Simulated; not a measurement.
# CaI2Ag2, r2SCAN +U: a self-consistent calculation at fixed positions

Program: an electronic-structure code (development build), plane waves with its own PAW datasets. The cell is a known structure type with other elements put in, then strained and with its atoms displaced. It was generated, and needn't be a real material.

## Input

Lengths are in Å, energies in eV and positions fractional. Keys for the starting density, mixing and convergence are left out.

```yaml
crystal:
  lattice:
    - [2.393647, 4.310464, 0.044288]
    - [-2.681724, 4.476785, 0.039084]
    - [0.00855, 0.079079, 8.346351]
  atoms:
    - { symbol: Ca, position: [0.989968, 0.981736, 0.001727] }
    - { symbol: I, position: [0.324121, 0.342304, 0.63754] }
    - { symbol: I, position: [0.656636, 0.668819, 0.365045] }
    - { symbol: Ag, position: [0.353462, 0.320968, 0.250838] }
    - { symbol: Ag, position: [0.669363, 0.673526, 0.755138] }
kpoints:
  mp_grid: { grid: [4, 4, 2], shift: [0.5, 0.5, 0.0] }
magnetization:
  spin_polarized: false
scf:
  occupations: { method: fermi_dirac }
  lower_state_search: "off"
hamiltonian:
  pseudopotentials: { kind: paw }
  xc: r2scan
  hubbard:
    projectors: all-electron-ortho-atomic
    sites: [{ species: I, l: p, u_eff: 6.54 }]
basis:
  ecutwfc: 500
```

## Result

- Free energy: -32083.6192 eV per cell, -6416.7238 eV per atom (its zero depends on the PAW datasets)
- Energy extrapolated to zero smearing: -32083.5777 eV per cell
- Valence electrons: 82
- k-points at the start of the run: 16
- Spin: not polarised

Electrons near each atom are the smooth valence density's integral over a sphere (radii in Å: Ca 1.40, I 1.40, Ag 1.40). The spheres may overlap, only waves up to 11 Å⁻¹ are summed, and the values aren't ionic charges.

| Atom | Electrons |
|---|---|
| Ca 1 | 8.16 |
| I 2 | 15.19 |
| I 3 | 15.19 |
| Ag 4 | 17.82 |
| Ag 5 | 17.83 |

Eigenvalues of the Hubbard occupation matrices (for one spin):

- I 2 5p: 0.94 0.95 0.96
- I 3 5p: 0.94 0.95 0.96

Long-wave Fourier components of the smooth valence density, as its integral over the cell times exp(-iG·r), in electrons:

| h k l | d, Å | Re | Im |
|---|---|---|---|
| 0 0 1 | 8.345 | -11.4 | 0.07 |
| 0 1 0 | 4.518 | -20.8 | 1.06 |
| 1 1 0 | 4.386 | -21.4 | 1.77 |
| 1 0 0 | 4.268 | -22.9 | 0.86 |
| 0 0 2 | 4.173 | -26.9 | 1.05 |
| 0 1 1 | 3.985 | 4.32 | -0.32 |
| 0 1 -1 | 3.961 | 25.1 | 1.99 |
| 1 1 1 | 3.913 | 22.8 | -0.91 |
| 1 1 -1 | 3.852 | 4.73 | 2.95 |
| 1 0 1 | 3.818 | 5.68 | 3.84 |
| 1 0 -1 | 3.782 | 22.4 | -1.33 |
| 0 1 2 | 3.076 | 0.35 | 1.13 |
| 0 1 -2 | 3.054 | 36.8 | 1.08 |
| 1 1 2 | 3.052 | 38.5 | -0.22 |

This state isn't known to be the ground state.
